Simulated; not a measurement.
# Sr4O4, r2SCAN: a self-consistent calculation at fixed positions

Program: an electronic-structure code (development build), plane waves with its own PAW datasets. The cell is strained, with displaced atoms. It was generated, and needn't be a real material.

## Input

Lengths are in Å, energies in eV and positions fractional. Keys for the starting density, mixing and convergence are left out.

```yaml
crystal:
  lattice:
    - [-5.130617, -0.001009, 0.016312]
    - [-0.016312, -0.034413, 5.170589]
    - [2.558162, 5.128391, 2.542725]
  atoms:
    - { symbol: Sr, position: [0.992985, 0.981304, 0.993465] }
    - { symbol: Sr, position: [0.437586, 0.521043, 0.935098] }
    - { symbol: Sr, position: [0.77375, 0.697393, 0.504683] }
    - { symbol: Sr, position: [0.211798, 0.282115, 0.437686] }
    - { symbol: O, position: [0.7784, 0.24882, 0.496131] }
    - { symbol: O, position: [0.245661, 0.791786, 0.494808] }
    - { symbol: O, position: [0.028356, 0.517643, 0.000901] }
    - { symbol: O, position: [0.453503, 0.017419, 0.915815] }
kpoints:
  mp_grid: { grid: [4, 4, 4], shift: [0.5, 0.0, 0.0] }
magnetization:
  spin_polarized: false
scf:
  occupations: { method: gaussian, width: 0.0119 }
  lower_state_search: "off"
hamiltonian:
  pseudopotentials: { kind: paw }
  xc: r2scan
basis:
  ecutwfc: 500
```

## Result

- Free energy: -16506.6826 eV per cell, -2063.3353 eV per atom (its zero depends on the PAW datasets)
- Energy extrapolated to zero smearing: -16506.6826 eV per cell
- Valence electrons: 64
- k-points at the start of the run: 32
- Spin: not polarised

Electrons near each atom are the smooth valence density's integral over a sphere (radii in Å: Sr 1.40, O 0.95). The spheres may overlap, only waves up to 11 Å⁻¹ are summed, and the values aren't ionic charges.

| Atom | Electrons |
|---|---|
| Sr 1 | 8.15 |
| Sr 2 | 8.24 |
| Sr 3 | 8.15 |
| Sr 4 | 8.28 |
| O 5 | 5.66 |
| O 6 | 5.70 |
| O 7 | 5.74 |
| O 8 | 5.64 |

Long-wave Fourier components of the smooth valence density, as its integral over the cell times exp(-iG·r), in electrons:

| h k l | d, Å | Re | Im |
|---|---|---|---|
| 0 0 1 | 5.145 | -0.84 | 3.18 |
| 0 1 0 | 4.645 | -2.04 | 1.21 |
| 0 1 1 | 4.595 | -1.01 | 2.59 |
| 1 0 -1 | 4.592 | -0.86 | 0.60 |
| 1 0 0 | 4.591 | 4.39 | -4.93 |
| 1 1 0 | 3.653 | -0.09 | -0.39 |
| 1 -1 -1 | 3.630 | 0.27 | 3.40 |
| 1 1 -1 | 2.992 | 0.38 | 4.23 |
| 1 -1 0 | 2.979 | -0.83 | -0.13 |
| 1 1 1 | 2.965 | -0.02 | 6.34 |
| 1 -1 -2 | 2.954 | 0.32 | -2.35 |
| 0 1 -1 | 2.876 | 2.59 | 0.11 |
| 1 0 -2 | 2.852 | 0.52 | 4.49 |
| 1 0 1 | 2.851 | -1.69 | -7.59 |

This state isn't known to be the ground state.
